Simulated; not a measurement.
# Ba4Bi2Sb2O12, PBE: a self-consistent calculation at fixed positions

Program: an electronic-structure code (development build), plane waves with its own PAW datasets. The cell is a slab in vacuum. It was generated, and needn't be a real material.

## Input

Lengths are in Å, energies in eV and positions fractional. Keys for the starting density, mixing and convergence are left out.

```yaml
crystal:
  lattice:
    - [6.096218, 0.0, 0.0]
    - [0.094003, -6.055042, 0.0]
    - [0.0, 0.0, 15.600082]
  atoms:
    - { symbol: Ba, position: [0.111666, 0.390354, 0.068981] }
    - { symbol: Ba, position: [0.608088, 0.893978, 0.348688] }
    - { symbol: Ba, position: [0.615013, 0.881258, 0.079285] }
    - { symbol: Ba, position: [0.108191, 0.399348, 0.334523] }
    - { symbol: Bi, position: [0.605736, 0.414116, 0.199933] }
    - { symbol: Bi, position: [0.104981, 0.902531, 0.473107] }
    - { symbol: Sb, position: [0.12046, 0.898038, 0.208358] }
    - { symbol: Sb, position: [0.629134, 0.385653, 0.489272] }
    - { symbol: O, position: [0.337455, 0.160206, 0.193058] }
    - { symbol: O, position: [0.817857, 0.644331, 0.469327] }
    - { symbol: O, position: [0.685481, 0.357784, 0.055143] }
    - { symbol: O, position: [0.161377, 0.891086, 0.336462] }
    - { symbol: O, position: [0.869457, 0.112595, 0.216494] }
    - { symbol: O, position: [0.359079, 0.642492, 0.500204] }
    - { symbol: O, position: [0.929261, 0.64403, 0.219205] }
    - { symbol: O, position: [0.428042, 0.167106, 0.488845] }
    - { symbol: O, position: [0.101634, 0.862251, 0.076251] }
    - { symbol: O, position: [0.567379, 0.43933, 0.353835] }
    - { symbol: O, position: [0.36377, 0.667761, 0.204105] }
    - { symbol: O, position: [0.865051, 0.204899, 0.47793] }
kpoints:
  mp_grid: { grid: [3, 3, 1], shift: [0.0, 0.5, 0.0] }
magnetization:
  spin_polarized: false
scf:
  occupations: { method: fermi_dirac }
  lower_state_search: "off"
hamiltonian:
  pseudopotentials: { kind: paw }
  xc: pbe
basis:
  ecutwfc: 420
```

## Result

- Free energy: -68373.7586 eV per cell, -3418.6879 eV per atom (its zero depends on the PAW datasets)
- Energy extrapolated to zero smearing: -68373.7533 eV per cell
- Valence electrons: 172
- k-points at the start of the run: 5
- Spin: not polarised

Electrons near each atom are the smooth valence density's integral over a sphere (radii in Å: Ba 1.40, Bi 1.40, Sb 1.40, O 0.95). The spheres may overlap, only waves up to 11 Å⁻¹ are summed, and the values aren't ionic charges.

| Atom | Electrons |
|---|---|
| Ba 1 | 7.35 |
| Ba 2 | 7.37 |
| Ba 3 | 7.32 |
| Ba 4 | 7.37 |
| Bi 5 | 12.79 |
| Bi 6 | 12.65 |
| Sb 7 | 13.77 |
| Sb 8 | 13.98 |
| O 9 | 5.66 |
| O 10 | 5.64 |
| O 11 | 5.52 |
| O 12 | 5.72 |
| O 13 | 5.67 |
| O 14 | 5.52 |
| O 15 | 5.71 |
| O 16 | 5.71 |
| O 17 | 5.58 |
| O 18 | 5.61 |
| O 19 | 5.74 |
| O 20 | 5.77 |

Long-wave Fourier components of the smooth valence density, as its integral over the cell times exp(-iG·r), in electrons:

| h k l | d, Å | Re | Im |
|---|---|---|---|
| 0 0 1 | 15.600 | -27.4 | -95.8 |
| 0 0 2 | 7.800 | 12.9 | -11.5 |
| 1 0 0 | 6.096 | 0.38 | 0.10 |
| 0 1 0 | 6.055 | -2.87 | 1.24 |
| 1 0 1 | 5.678 | 0.86 | -6.33 |
| 1 0 -1 | 5.678 | 9.62 | 0.82 |
| 0 1 1 | 5.645 | 6.96 | 0.08 |
| 0 1 -1 | 5.645 | -2.56 | 2.49 |
| 0 0 3 | 5.200 | -46.4 | -11.8 |
| 1 0 2 | 4.803 | -6.64 | 9.88 |
| 1 0 -2 | 4.803 | -2.95 | 10.4 |
| 0 1 2 | 4.783 | -5.35 | -7.74 |
| 0 1 -2 | 4.783 | -3.37 | -6.84 |
| 1 1 0 | 4.330 | 42.0 | -4.71 |

This state isn't known to be the ground state.
